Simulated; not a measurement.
# SnCsAu, a composed functional: a self-consistent calculation at fixed positions

Program: an electronic-structure code (development build), plane waves with its own PAW datasets. The cell is a known structure type with other elements put in, at an estimated volume, with no exact symmetry. It was generated, and needn't be a real material.

## Input

Lengths are in Å, energies in eV and positions fractional. Keys for the starting density, mixing and convergence are left out.

```yaml
crystal:
  lattice:
    - [-0.06354759, 3.75675112, 3.75676836]
    - [3.58549018, 0.05406656, 3.63915421]
    - [3.63206701, 3.68571279, 0.00749074]
  atoms:
    - { symbol: Sn, position: [0.986415, 0.012739, 0.008831] }
    - { symbol: Cs, position: [0.49054, 0.495813, 0.52288] }
    - { symbol: Au, position: [0.254848, 0.258705, 0.260144] }
kpoints:
  mp_grid: { grid: [4, 4, 4], shift: [0.5, 0.0, 0.0] }
magnetization:
  spin_polarized: false
scf:
  occupations: { method: fermi_dirac }
  lower_state_search: "off"
hamiltonian:
  pseudopotentials: { kind: paw }
  xc: { exchange: { rpw86: 0.75, b88: 0.25 }, correlation: pbesol }
basis:
  ecutwfc: 420
```

## Result

- Free energy: -25038.6110 eV per cell, -8346.2037 eV per atom (its zero depends on the PAW datasets)
- Energy extrapolated to zero smearing: -25038.5450 eV per cell
- Valence electrons: 42
- k-points at the start of the run: 32
- Spin: not polarised

Electrons near each atom are the smooth valence density's integral over a sphere (radii in Å: Sn 1.40, Cs 1.40, Au 1.40). The spheres may overlap, only waves up to 11 Å⁻¹ are summed, and the values aren't ionic charges.

| Atom | Electrons |
|---|---|
| Sn 1 | 12.10 |
| Cs 2 | 6.76 |
| Au 3 | 17.80 |

Long-wave Fourier components of the smooth valence density, as its integral over the cell times exp(-iG·r), in electrons:

| h k l | d, Å | Re | Im |
|---|---|---|---|
| 1 0 0 | 4.341 | 4.82 | -14.4 |
| 1 1 1 | 4.242 | 7.52 | 14.4 |
| 0 0 1 | 4.232 | 4.41 | -14.6 |
| 0 1 0 | 4.161 | 4.47 | -15.6 |
| 1 0 1 | 3.693 | 0.06 | 1.22 |
| 1 1 0 | 3.691 | 0.05 | 1.57 |
| 0 1 1 | 3.639 | -0.04 | -0.15 |
| 2 1 1 | 2.656 | 19.6 | -1.59 |
| 1 0 -1 | 2.631 | 19.5 | 1.79 |
| 1 -1 0 | 2.597 | 19.2 | 1.48 |
| 1 1 2 | 2.587 | 18.9 | -3.29 |
| 0 1 -1 | 2.568 | 19.0 | 0.26 |
| 1 2 1 | 2.554 | 18.6 | -2.98 |
| 2 1 0 | 2.264 | 5.78 | 8.79 |

This state isn't known to be the ground state.
